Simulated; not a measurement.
# Ba3Bi3Na3, PBEsol: a self-consistent calculation at fixed positions

Program: an electronic-structure code (development build), plane waves with its own PAW datasets. The cell is strained, with displaced atoms. It was generated, and needn't be a real material.

## Input

Lengths are in Å, energies in eV and positions fractional. Keys for the starting density, mixing and convergence are left out.

```yaml
crystal:
  lattice:
    - [4.194834, 7.283736, 0.025825]
    - [-4.383429, 7.392621, -0.087721]
    - [0.067287, -0.021177, 5.184313]
  atoms:
    - { symbol: Ba, position: [0.411903, 0.548097, 0.905113] }
    - { symbol: Ba, position: [0.530601, 0.028222, 0.071737] }
    - { symbol: Ba, position: [0.067727, 0.378038, 0.988488] }
    - { symbol: Bi, position: [0.037742, 0.987452, 0.985332] }
    - { symbol: Na, position: [0.26886, 0.973606, 0.440972] }
    - { symbol: Na, position: [0.018129, 0.767552, 0.640998] }
    - { symbol: Na, position: [0.750961, 0.293209, 0.436304] }
    - { symbol: Bi, position: [0.668682, 0.663837, 0.481466] }
    - { symbol: Bi, position: [0.334024, 0.33767, 0.479535] }
kpoints:
  mp_grid: { grid: [3, 3, 4], shift: [0.5, 0.0, 0.0] }
magnetization:
  spin_polarized: false
scf:
  occupations: { method: gaussian, width: 0.033 }
  lower_state_search: "off"
hamiltonian:
  pseudopotentials: { kind: paw }
  xc: pbesol
basis:
  ecutwfc: 420
```

## Result

- Free energy: -58746.0528 eV per cell, -6527.3392 eV per atom (its zero depends on the PAW datasets)
- Energy extrapolated to zero smearing: -58746.0528 eV per cell
- Valence electrons: 102
- k-points at the start of the run: 19
- Spin: not polarised

Electrons near each atom are the smooth valence density's integral over a sphere (radii in Å: Ba 1.40, Bi 1.40, Na 1.40). The spheres may overlap, only waves up to 11 Å⁻¹ are summed, and the values aren't ionic charges.

| Atom | Electrons |
|---|---|
| Ba 1 | 7.41 |
| Ba 2 | 7.39 |
| Ba 3 | 7.39 |
| Bi 4 | 12.97 |
| Na 5 | 8.34 |
| Na 6 | 8.38 |
| Na 7 | 8.30 |
| Bi 8 | 12.93 |
| Bi 9 | 13.11 |

Long-wave Fourier components of the smooth valence density, as the integral over the cell of the density times exp(-iG·r), in electrons:

| h k l | d, Å | Re | Im |
|---|---|---|---|
| 0 1 0 | 7.486 | 0.76 | -1.80 |
| 1 1 0 | 7.336 | 3.27 | -2.32 |
| 1 0 0 | 7.322 | -0.33 | -9.91 |
| 0 0 1 | 5.183 | -13.5 | -0.37 |
| 0 1 -1 | 4.316 | 22.3 | 2.81 |
| 1 2 0 | 4.295 | 15.3 | -4.32 |
| 1 -1 0 | 4.287 | 18.7 | -10.6 |
| 1 0 1 | 4.267 | 16.7 | 2.60 |
| 1 1 -1 | 4.249 | 16.2 | -2.04 |
| 1 1 1 | 4.218 | -1.10 | 8.93 |
| 0 1 1 | 4.209 | 3.38 | -6.19 |
| 2 1 0 | 4.203 | 23.8 | 3.72 |
| 1 0 -1 | 4.194 | 10.0 | -14.0 |
| 0 2 0 | 3.743 | 2.83 | 9.69 |

This state isn't known to be the ground state.
